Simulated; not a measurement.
# Lu6Tl2Pb2, PBE: a self-consistent calculation at fixed positions

Program: an electronic-structure code (development build), plane waves with its own PAW datasets. The cell is a known structure type with other elements put in, at an estimated volume. It was generated, and needn't be a real material.

## Input

Lengths are in Å, energies in eV and positions fractional. Keys for the starting density, mixing and convergence are left out.

```yaml
crystal:
  lattice:
    - [4.145372, 0.0, 0.0]
    - [2.072686, -6.670688, 0.0]
    - [0.0, 0.0, -10.627389]
  atoms:
    - { symbol: Lu, position: [0.9224, 0.1552, 0.75] }
    - { symbol: Lu, position: [0.0776, 0.8448, 0.25] }
    - { symbol: Tl, position: [0.2489, 0.5022, 0.75] }
    - { symbol: Tl, position: [0.7511, 0.4978, 0.25] }
    - { symbol: Lu, position: [0.6436, 0.7128, 0.9435] }
    - { symbol: Lu, position: [0.3564, 0.2872, 0.4435] }
    - { symbol: Lu, position: [0.3564, 0.2872, 0.0565] }
    - { symbol: Lu, position: [0.6436, 0.7128, 0.5565] }
    - { symbol: Pb, position: [0.0, 0.0, 0.0] }
    - { symbol: Pb, position: [0.0, 0.0, 0.5] }
kpoints:
  mp_grid: { grid: [5, 3, 2], shift: [0.0, 0.5, 0.5] }
magnetization:
  spin_polarized: false
scf:
  occupations: { method: fermi_dirac }
  lower_state_search: "off"
hamiltonian:
  pseudopotentials: { kind: paw }
  xc: pbe
basis:
  ecutwfc: 420
```

## Result

- Free energy: -135095.8777 eV per cell, -13509.5878 eV per atom (its zero depends on the PAW datasets)
- Energy extrapolated to zero smearing: -135095.7331 eV per cell
- Valence electrons: 204
- k-points at the start of the run: 8
- Spin: not polarised

Electrons near each atom are the smooth valence density's integral over a sphere (radii in Å: Lu 1.40, Tl 1.40, Pb 1.40). The spheres may overlap, only waves up to 11 Å⁻¹ are summed, and the values aren't ionic charges.

| Atom | Electrons |
|---|---|
| Lu 1 | 22.80 |
| Lu 2 | 22.80 |
| Tl 3 | 11.43 |
| Tl 4 | 11.43 |
| Lu 5 | 22.79 |
| Lu 6 | 22.79 |
| Lu 7 | 22.79 |
| Lu 8 | 22.79 |
| Pb 9 | 12.50 |
| Pb 10 | 12.50 |

Long-wave Fourier components of the smooth valence density, as its integral over the cell times exp(-iG·r), in electrons:

| h k l | d, Å | Re | Im |
|---|---|---|---|
| 0 1 0 | 6.671 | 6.19 | 0.00 |
| 0 1 1 | 5.650 | 6.37 | 0.00 |
| 0 1 -1 | 5.650 | -6.37 | 0.00 |
| 0 0 2 | 5.314 | 24.0 | 0.00 |
| 0 1 2 | 4.156 | 1.96 | 0.00 |
| 0 1 -2 | 4.156 | 1.96 | 0.00 |
| 1 0 0 | 3.959 | 5.42 | 0.00 |
| 1 1 0 | 3.959 | 5.42 | 0.00 |
| 1 0 1 | 3.710 | -21.8 | 0.00 |
| 1 0 -1 | 3.710 | 21.8 | 0.00 |
| 1 1 1 | 3.710 | 21.8 | 0.00 |
| 1 1 -1 | 3.710 | -21.8 | 0.00 |
| 0 2 0 | 3.335 | -46.1 | 0.00 |
| 0 2 1 | 3.182 | 44.4 | 0.00 |

This state isn't known to be the ground state.
